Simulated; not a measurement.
# P4Ni4Sc4, PBE: a self-consistent calculation at fixed positions

Program: an electronic-structure code (development build), plane waves with its own PAW datasets. The cell is a known structure type with other elements put in, then strained and with its atoms displaced. It was generated, and needn't be a real material.

## Input

Lengths are in Å, energies in eV and positions fractional. Keys for the starting density, mixing and convergence are left out.

```yaml
crystal:
  lattice:
    - [6.451393, 0.012381, -0.01848]
    - [0.008098, 3.995485, 0.047693]
    - [-0.021021, 0.082949, 6.980492]
  atoms:
    - { symbol: P, position: [0.220637, 0.278099, 0.59701] }
    - { symbol: P, position: [0.28838, 0.751155, 0.082123] }
    - { symbol: P, position: [0.706892, 0.235395, 0.91422] }
    - { symbol: P, position: [0.776571, 0.768231, 0.402989] }
    - { symbol: Ni, position: [0.806097, 0.280572, 0.562699] }
    - { symbol: Ni, position: [0.684439, 0.753531, 0.070161] }
    - { symbol: Ni, position: [0.314871, 0.266949, 0.936698] }
    - { symbol: Ni, position: [0.194217, 0.74993, 0.416716] }
    - { symbol: Sc, position: [0.535395, 0.278462, 0.287447] }
    - { symbol: Sc, position: [0.959593, 0.762954, 0.770287] }
    - { symbol: Sc, position: [0.043467, 0.246686, 0.226457] }
    - { symbol: Sc, position: [0.457716, 0.729667, 0.716413] }
kpoints:
  mp_grid: { grid: [3, 5, 3], shift: [0.0, 0.5, 0.5] }
magnetization:
  spin_polarized: false
scf:
  occupations: { method: fermi_dirac, width: 0.0441 }
  lower_state_search: "off"
hamiltonian:
  pseudopotentials: { kind: paw }
  xc: pbe
basis:
  ecutwfc: 420
```

## Result

- Free energy: -34937.1030 eV per cell, -2911.4252 eV per atom (its zero depends on the PAW datasets)
- Energy extrapolated to zero smearing: -34937.0842 eV per cell
- Valence electrons: 136
- k-points at the start of the run: 23
- Spin: not polarised

Electrons near each atom are the smooth valence density's integral over a sphere (radii in Å: P 1.39, Ni 1.38, Sc 1.40). The spheres may overlap, only waves up to 11 Å⁻¹ are summed, and the values aren't ionic charges.

| Atom | Electrons |
|---|---|
| P 1 | 4.83 |
| P 2 | 4.88 |
| P 3 | 4.82 |
| P 4 | 4.86 |
| Ni 5 | 17.94 |
| Ni 6 | 18.00 |
| Ni 7 | 18.05 |
| Ni 8 | 17.92 |
| Sc 9 | 9.73 |
| Sc 10 | 9.64 |
| Sc 11 | 9.71 |
| Sc 12 | 9.72 |

Long-wave Fourier components of the smooth valence density, as the integral over the cell of the density times exp(-iG·r), in electrons:

| h k l | d, Å | Re | Im |
|---|---|---|---|
| 0 0 1 | 6.979 | -0.64 | -2.48 |
| 1 0 0 | 6.451 | -2.56 | -0.63 |
| 1 0 -1 | 4.751 | -16.7 | -0.96 |
| 1 0 1 | 4.723 | -19.1 | -1.51 |
| 0 1 0 | 3.995 | -5.73 | 0.43 |
| 0 1 1 | 3.503 | 4.29 | -0.91 |
| 0 0 2 | 3.490 | 14.4 | 1.54 |
| 0 1 -1 | 3.432 | 0.35 | 1.77 |
| 1 1 0 | 3.402 | 2.35 | 0.10 |
| 1 -1 0 | 3.390 | 2.11 | 0.02 |
| 2 0 0 | 3.226 | -24.9 | 0.07 |
| 1 1 1 | 3.079 | -41.1 | 2.79 |
| 1 -1 -1 | 3.078 | 41.6 | 2.93 |
| 1 0 -2 | 3.077 | -32.7 | 1.68 |

This state isn't known to be the ground state. Spin polarisation was switched off, and a magnetic state may lie much lower.
